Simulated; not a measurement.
# Hf, HSE06: a self-consistent calculation at fixed positions

Program: an electronic-structure code (development build), plane waves with its own PAW datasets. The system is an isolated atom, molecule or cluster in a periodic box.

## Input

Lengths are in Å, energies in eV and positions fractional. Keys for the starting density, mixing and convergence are left out.

```yaml
crystal:
  lattice:
    - [8.905037, 0.0, 0.0]
    - [0.0, 8.54776, 0.0]
    - [0.0, 0.0, 8.956323]
  atoms:
    - { symbol: Hf, position: [0.5, 0.5, 0.5], spin: 2.0 }
kpoints:
  mp_grid: { grid: [1, 1, 1], shift: [0, 0, 0] }
magnetization:
  spin_polarized: true
scf:
  occupations: { method: fermi_dirac, width: 0.0934 }
hamiltonian:
  pseudopotentials: { kind: paw }
  xc: hse06
basis:
  ecutwfc: 420
```

## Result

- Free energy: -15715.5395 eV per cell, -15715.5395 eV per atom (its zero depends on the PAW datasets)
- Energy extrapolated to zero smearing: -15715.5395 eV per cell
- Valence electrons: 26
- k-points at the start of the run: 1
- Spin: collinear
- Total spin moment of the cell: about 2.0 μB

Electrons near each atom are the smooth valence density's integral over a sphere (radii in Å: Hf 1.40). The spheres may overlap, only waves up to 11 Å⁻¹ are summed, and the values aren't ionic charges. The spin moments are the program's own, from other spheres that don't overlap.

| Atom | Electrons | Spin moment, μB |
|---|---|---|
| Hf 1 | 23.69 | 2.00 |

Long-wave Fourier components of the smooth valence density, as its integral over the cell times exp(-iG·r), in electrons:

| h k l | d, Å | Re | Im |
|---|---|---|---|
| 0 0 1 | 8.956 | -24.5 | 0.00 |
| 1 0 0 | 8.905 | -24.5 | 0.00 |
| 0 1 0 | 8.548 | -24.3 | 0.00 |
| 1 0 1 | 6.315 | 23.2 | 0.00 |
| 1 0 -1 | 6.315 | 23.2 | 0.00 |
| 0 1 1 | 6.184 | 23.1 | 0.00 |
| 0 1 -1 | 6.184 | 23.1 | 0.00 |
| 1 1 0 | 6.167 | 23.0 | 0.00 |
| 1 -1 0 | 6.167 | 23.0 | 0.00 |
| 1 1 1 | 5.079 | -21.9 | 0.00 |
| 1 1 -1 | 5.079 | -21.9 | 0.00 |
| 1 -1 1 | 5.079 | -21.9 | 0.00 |
| 1 -1 -1 | 5.079 | -21.9 | 0.00 |
| 0 0 2 | 4.478 | 21.2 | 0.00 |

This state isn't known to be the ground state.
